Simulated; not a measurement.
# Cr2O2Cl2, a composed functional: a self-consistent calculation at fixed positions

Program: an electronic-structure code (development build), plane waves with its own PAW datasets. The cell is a known structure type with other elements put in, at an estimated volume. It was generated, and needn't be a real material.

## Input

Lengths are in Å, energies in eV and positions fractional. Keys for the starting density, mixing and convergence are left out.

```yaml
crystal:
  lattice:
    - [3.578355, 0.0, 0.0]
    - [0.0, 3.203931, 0.0]
    - [0.0, 0.0, 7.986129]
  atoms:
    - { symbol: Cr, position: [0.25, 0.25, 0.104], spin: 3.0 }
    - { symbol: Cr, position: [0.75, 0.75, 0.896], spin: 3.0 }
    - { symbol: O, position: [0.25, 0.75, 0.963] }
    - { symbol: O, position: [0.75, 0.25, 0.037] }
    - { symbol: Cl, position: [0.25, 0.75, 0.328] }
    - { symbol: Cl, position: [0.75, 0.25, 0.672] }
kpoints:
  mp_grid: { grid: [3, 3, 1], shift: [0, 0, 0] }
magnetization:
  spin_polarized: true
scf:
  occupations: { method: fermi_dirac, width: 0.0136 }
hamiltonian:
  pseudopotentials: { kind: paw }
  xc: { exchange: pbe, correlation: pbe, exx: { coeff: 0.147 } }
basis:
  ecutwfc: 420
```

## Result

The hybrid ran on the mesh above. Its free energy and density were then corrected to a 5×6×3 mesh, by adding the change that a PBE run showed between the two meshes.

- Free energy: -10053.9274 eV per cell, -1675.6546 eV per atom (its zero depends on the PAW datasets)
- Valence electrons: 54
- k-points at the start of the run: 4
- Spin: collinear
- Total spin moment of the cell: about 6.0 μB

Electrons near each atom are the smooth valence density's integral over a sphere (radii in Å: Cr 1.40, O 0.95, Cl 1.28). The spheres may overlap, only waves up to 11 Å⁻¹ are summed, and the values aren't ionic charges. The spin moments are the program's own, from other spheres that don't overlap.

| Atom | Electrons | Spin moment, μB |
|---|---|---|
| Cr 1 | 14.27 | 2.33 |
| Cr 2 | 14.27 | 2.33 |
| O 3 | 5.91 | 0.04 |
| O 4 | 5.91 | 0.04 |
| Cl 5 | 6.24 | -0.01 |
| Cl 6 | 6.24 | -0.01 |

Long-wave Fourier components of the smooth valence density, as its integral over the cell times exp(-iG·r), in electrons:

| h k l | d, Å | Re | Im |
|---|---|---|---|
| 0 0 1 | 7.986 | 25.8 | 0.00 |
| 0 0 2 | 3.993 | 9.38 | 0.00 |
| 1 0 1 | 3.265 | -16.6 | 0.00 |
| 1 0 -1 | 3.265 | 16.6 | 0.00 |
| 0 1 1 | 2.974 | -7.10 | 0.00 |
| 0 1 -1 | 2.974 | 7.10 | 0.00 |
| 1 0 2 | 2.665 | -8.15 | 0.00 |
| 1 0 -2 | 2.665 | 8.15 | 0.00 |
| 0 0 3 | 2.662 | 5.68 | 0.00 |
| 0 1 2 | 2.499 | -23.5 | 0.00 |
| 0 1 -2 | 2.499 | 23.5 | 0.00 |
| 1 1 0 | 2.387 | -3.59 | 0.00 |
| 1 -1 0 | 2.387 | 3.59 | 0.00 |
| 1 1 1 | 2.287 | -6.92 | 0.00 |

This state isn't known to be the ground state.
